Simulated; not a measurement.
# BaTiS3, PBE with spin-orbit coupling: a self-consistent calculation at fixed positions

Program: an electronic-structure code (development build), plane waves with its own PAW datasets. The cell is a known structure type with other elements put in, at an estimated volume. It was generated, and needn't be a real material.

## Input

Lengths are in Å, energies in eV and positions fractional. Keys for the starting density, mixing and convergence are left out.

```yaml
crystal:
  lattice:
    - [4.584474, 0.0, 0.0]
    - [0.0, 4.584474, 0.0]
    - [0.0, 0.0, 4.604073]
  atoms:
    - { symbol: Ba, position: [0.0, 0.0, 0.0] }
    - { symbol: Ti, position: [0.5, 0.5, 0.482], spin: 1, spin_axis: [0.0, 0.0, 1.0] }
    - { symbol: S, position: [0.5, 0.5, 0.016] }
    - { symbol: S, position: [0.5, 0.0, 0.515] }
    - { symbol: S, position: [0.0, 0.5, 0.515] }
kpoints:
  mp_grid: { grid: [4, 4, 4], shift: [0.5, 0.5, 0.0] }
magnetization:
  noncollinear: true
  spin_orbit: true
scf:
  occupations: { method: fermi_dirac }
hamiltonian:
  pseudopotentials: { kind: paw_fr }
  xc: pbe
basis:
  ecutwfc: 420
```

## Result

- Free energy: -11167.6856 eV per cell, -2233.5371 eV per atom (its zero depends on the PAW datasets)
- Energy extrapolated to zero smearing: -11167.6733 eV per cell
- Valence electrons: 40
- k-points at the start of the run: 10
- Spin: spinor wavefunctions, with every site's spin moment under 0.01 μB

Electrons near each atom are the smooth valence density's integral over a sphere (radii in Å: Ba 1.40, Ti 1.40, S 1.32). The spheres may overlap, only waves up to 11 Å⁻¹ are summed, and the values aren't ionic charges.

| Atom | Electrons |
|---|---|
| Ba 1 | 7.39 |
| Ti 2 | 11.63 |
| S 3 | 5.57 |
| S 4 | 5.55 |
| S 5 | 5.55 |

Long-wave Fourier components of the smooth valence density, as its integral over the cell times exp(-iG·r), in electrons:

| h k l | d, Å | Re | Im |
|---|---|---|---|
| 0 0 1 | 4.604 | -7.59 | -0.72 |
| 0 1 0 | 4.585 | -7.63 | 0.00 |
| 1 0 0 | 4.585 | -7.63 | 0.00 |
| 0 1 1 | 3.249 | 8.53 | 1.22 |
| 0 1 -1 | 3.249 | 8.53 | -1.22 |
| 1 0 1 | 3.249 | 8.53 | 1.22 |
| 1 0 -1 | 3.249 | 8.53 | -1.22 |
| 1 1 0 | 3.242 | 8.54 | 0.00 |
| 1 -1 0 | 3.242 | 8.54 | 0.00 |
| 1 1 1 | 2.651 | 2.43 | -1.39 |
| 1 1 -1 | 2.651 | 2.43 | 1.39 |
| 1 -1 1 | 2.651 | 2.43 | -1.39 |
| 1 -1 -1 | 2.651 | 2.43 | 1.39 |
| 0 0 2 | 2.302 | 11.4 | 0.41 |

This state isn't known to be the ground state.
